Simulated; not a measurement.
# MgCl2, PBE: a self-consistent calculation at fixed positions

Program: an electronic-structure code (development build), plane waves with its own PAW datasets. The cell is a known structure type with other elements put in, then strained and with its atoms displaced. It was generated, and needn't be a real material.

## Input

Lengths are in Å, energies in eV and positions fractional. Keys for the starting density, mixing and convergence are left out.

```yaml
crystal:
  lattice:
    - [3.785639, -0.092066, 0.018949]
    - [-1.972551, 3.377916, 0.092232]
    - [0.031135, 0.192961, 5.578722]
  atoms:
    - { symbol: Mg, position: [0.995339, 0.996543, 0.983032] }
    - { symbol: Cl, position: [0.355675, 0.666215, 0.254464] }
    - { symbol: Cl, position: [0.682735, 0.33888, 0.733309] }
kpoints:
  mp_grid: { grid: [6, 5, 3], shift: [0.0, 0.5, 0.5] }
magnetization:
  spin_polarized: false
scf:
  occupations: { method: gaussian, width: 0.149 }
  lower_state_search: "off"
hamiltonian:
  pseudopotentials: { kind: paw }
  xc: pbe
basis:
  ecutwfc: 420
```

## Result

- Free energy: -4088.1294 eV per cell, -1362.7098 eV per atom (its zero depends on the PAW datasets)
- Energy extrapolated to zero smearing: -4088.1294 eV per cell
- Valence electrons: 24
- k-points at the start of the run: 46
- Spin: not polarised

Electrons near each atom are the smooth valence density's integral over a sphere (radii in Å: Mg 1.40, Cl 1.28). The spheres may overlap, only waves up to 11 Å⁻¹ are summed, and the values aren't ionic charges.

| Atom | Electrons |
|---|---|
| Mg 1 | 8.78 |
| Cl 2 | 6.22 |
| Cl 3 | 6.23 |

Long-wave Fourier components of the smooth valence density, as its integral over the cell times exp(-iG·r), in electrons:

| h k l | d, Å | Re | Im |
|---|---|---|---|
| 0 0 1 | 5.570 | 7.78 | 0.85 |
| 1 -1 0 | 3.358 | 3.54 | 0.46 |
| 0 1 0 | 3.323 | 3.16 | 0.23 |
| 1 0 0 | 3.220 | 3.19 | 0.71 |
| 0 1 1 | 2.940 | 13.0 | 1.03 |
| 1 -1 -1 | 2.904 | 1.16 | 0.16 |
| 1 -1 1 | 2.849 | 12.8 | 0.39 |
| 1 0 1 | 2.841 | 1.47 | 1.39 |
| 0 0 2 | 2.785 | 0.48 | 0.98 |
| 0 1 -1 | 2.775 | 1.59 | -0.29 |
| 1 0 -1 | 2.738 | 12.0 | -1.37 |
| 0 1 2 | 2.207 | 7.59 | 1.54 |
| 1 -1 -2 | 2.167 | 7.85 | -1.58 |
| 1 0 2 | 2.152 | 7.97 | 1.36 |

This state isn't known to be the ground state.
